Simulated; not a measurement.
# Ce2H2Ge2Cr2, r2SCAN +U: a self-consistent calculation at fixed positions

Program: an electronic-structure code (development build), plane waves with its own PAW datasets. The cell is a known structure type with other elements put in, at an estimated volume. It was generated, and needn't be a real material.

## Input

Lengths are in Å, energies in eV and positions fractional. Keys for the starting density, mixing and convergence are left out.

```yaml
crystal:
  lattice:
    - [4.12335398, 0.0, 0.0]
    - [0.0, 4.12335398, 0.0]
    - [0.0, 0.0, 7.89458944]
  atoms:
    - { symbol: Ce, position: [0.25, 0.25, 0.6709], spin: 1.0 }
    - { symbol: Ce, position: [0.75, 0.75, 0.3291], spin: 1.0 }
    - { symbol: H, position: [0.25, 0.75, 0.5] }
    - { symbol: H, position: [0.75, 0.25, 0.5] }
    - { symbol: Ge, position: [0.25, 0.25, 0.1643] }
    - { symbol: Ge, position: [0.75, 0.75, 0.8357] }
    - { symbol: Cr, position: [0.75, 0.25, 0.0], spin: 3.0 }
    - { symbol: Cr, position: [0.25, 0.75, 0.0], spin: 3.0 }
kpoints:
  mp_grid: { grid: [5, 5, 3], shift: [0.0, 0.0, 0.5] }
magnetization:
  spin_polarized: true
scf:
  occupations: { method: gaussian, width: 0.0772 }
hamiltonian:
  pseudopotentials: { kind: paw }
  xc: r2scan
  hubbard:
    projectors: all-electron-ortho-atomic
    sites:
      - { species: Ce, l: f, u_eff: 6.33 }
      - { species: Cr, l: d, u_eff: 5.57 }
total_charge: -1
basis:
  ecutwfc: 500
```

## Result

- Free energy: -28568.0800 eV per cell, -3571.0100 eV per atom (its zero depends on the PAW datasets)
- Energy extrapolated to zero smearing: -28568.0773 eV per cell
- Valence electrons: 83
- k-points at the start of the run: 38 (the crystal's symmetry wasn't imposed)
- Spin: collinear
- Total spin moment of the cell: about 2.1 μB

Electrons near each atom are the smooth valence density's integral over a sphere (radii in Å: Ce 1.40, H 0.66, Ge 1.40, Cr 1.40). The spheres may overlap, only waves up to 11 Å⁻¹ are summed, and the values aren't ionic charges. The spin moments are the program's own, from other spheres that don't overlap.

| Atom | Electrons | Spin moment, μB |
|---|---|---|
| Ce 1 | 9.38 | 0.96 |
| Ce 2 | 9.38 | 0.96 |
| H 3 | 0.67 | 0.01 |
| H 4 | 0.67 | -0.01 |
| Ge 5 | 13.45 | -0.01 |
| Ge 6 | 13.45 | -0.01 |
| Cr 7 | 13.63 | 3.74 |
| Cr 8 | 13.63 | -3.75 |

Long-wave Fourier components of the smooth valence density, as its integral over the cell times exp(-iG·r), in electrons:

| h k l | d, Å | Re | Im |
|---|---|---|---|
| 0 0 1 | 7.895 | 28.1 | 0.00 |
| 0 0 2 | 3.947 | 5.64 | 0.00 |
| 0 1 1 | 3.655 | -7.94 | 0.00 |
| 0 1 -1 | 3.655 | 7.94 | 0.00 |
| 1 0 1 | 3.655 | -7.94 | 0.00 |
| 1 0 -1 | 3.655 | 7.94 | 0.00 |
| 1 1 0 | 2.916 | -7.69 | 0.00 |
| 1 -1 0 | 2.916 | 7.69 | 0.00 |
| 0 1 2 | 2.851 | -23.6 | 0.00 |
| 0 1 -2 | 2.851 | 23.6 | 0.00 |
| 1 0 2 | 2.851 | -23.6 | 0.00 |
| 1 0 -2 | 2.851 | 23.6 | 0.00 |
| 1 1 1 | 2.735 | 10.6 | 0.00 |
| 1 1 -1 | 2.735 | 10.6 | 0.00 |

This state isn't known to be the ground state. An open f shell has many self-consistent states, and a run often ends in a higher one.
